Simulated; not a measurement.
# Bi2CaC2O8, PBE: a self-consistent calculation at fixed positions

Program: an electronic-structure code (development build), plane waves with its own PAW datasets. The cell is strained, with displaced atoms. It was generated, and needn't be a real material.

## Input

Lengths are in Å, energies in eV and positions fractional. Keys for the starting density, mixing and convergence are left out.

```yaml
crystal:
  lattice:
    - [-0.095487, 3.799981, -0.004904]
    - [3.792206, -0.095454, 0.000958]
    - [1.845602, 1.866378, -11.376479]
  atoms:
    - { symbol: Bi, position: [0.68541, 0.698351, 0.619138] }
    - { symbol: Bi, position: [0.299087, 0.310988, 0.382491] }
    - { symbol: Ca, position: [0.500761, 0.503909, 0.995957] }
    - { symbol: C, position: [0.906208, 0.904315, 0.180738] }
    - { symbol: C, position: [0.086503, 0.089224, 0.818305] }
    - { symbol: O, position: [0.25814, 0.756717, 0.487826] }
    - { symbol: O, position: [0.743674, 0.239714, 0.510958] }
    - { symbol: O, position: [0.645176, 0.947295, 0.124405] }
    - { symbol: O, position: [0.232914, 0.944057, 0.120327] }
    - { symbol: O, position: [0.344656, 0.069416, 0.877094] }
    - { symbol: O, position: [0.760179, 0.071788, 0.878518] }
    - { symbol: O, position: [0.835226, 0.840778, 0.300372] }
    - { symbol: O, position: [0.149999, 0.14982, 0.697855] }
kpoints:
  mp_grid: { grid: [5, 5, 2], shift: [0.5, 0.0, 0.5] }
magnetization:
  spin_polarized: false
scf:
  occupations: { method: fermi_dirac }
  lower_state_search: "off"
hamiltonian:
  pseudopotentials: { kind: paw }
  xc: pbe
basis:
  ecutwfc: 420
```

## Result

- Free energy: -31641.6864 eV per cell, -2433.9759 eV per atom (its zero depends on the PAW datasets)
- Energy extrapolated to zero smearing: -31641.6013 eV per cell
- Valence electrons: 96
- k-points at the start of the run: 25
- Spin: not polarised

Electrons near each atom are the smooth valence density's integral over a sphere (radii in Å: Bi 1.40, Ca 1.40, C 1.06, O 0.95). The spheres may overlap, only waves up to 11 Å⁻¹ are summed, and the values aren't ionic charges.

| Atom | Electrons |
|---|---|
| Bi 1 | 12.63 |
| Bi 2 | 12.64 |
| Ca 3 | 8.47 |
| C 4 | 5.64 |
| C 5 | 5.59 |
| O 6 | 5.65 |
| O 7 | 5.65 |
| O 8 | 6.06 |
| O 9 | 6.00 |
| O 10 | 6.06 |
| O 11 | 6.00 |
| O 12 | 5.81 |
| O 13 | 5.80 |

Long-wave Fourier components of the smooth valence density, as its integral over the cell times exp(-iG·r), in electrons:

| h k l | d, Å | Re | Im |
|---|---|---|---|
| 0 0 1 | 11.374 | -6.83 | 0.28 |
| 0 0 2 | 5.687 | 8.87 | 0.36 |
| 0 0 3 | 3.792 | -1.25 | 0.34 |
| 1 0 1 | 3.746 | -8.31 | -0.12 |
| 1 0 0 | 3.743 | -8.89 | -0.10 |
| 0 1 0 | 3.737 | 15.7 | -0.32 |
| 0 1 1 | 3.737 | 15.3 | -0.44 |
| 1 0 2 | 3.398 | -0.62 | -0.31 |
| 1 0 -1 | 3.391 | -1.36 | 0.42 |
| 0 1 -1 | 3.390 | 6.11 | -0.69 |
| 0 1 2 | 3.389 | 7.24 | -1.60 |
| 1 0 3 | 2.918 | -23.9 | -1.10 |
| 0 1 -2 | 2.912 | -27.7 | 0.94 |
| 1 0 -2 | 2.911 | -23.3 | -0.73 |

This state isn't known to be the ground state.
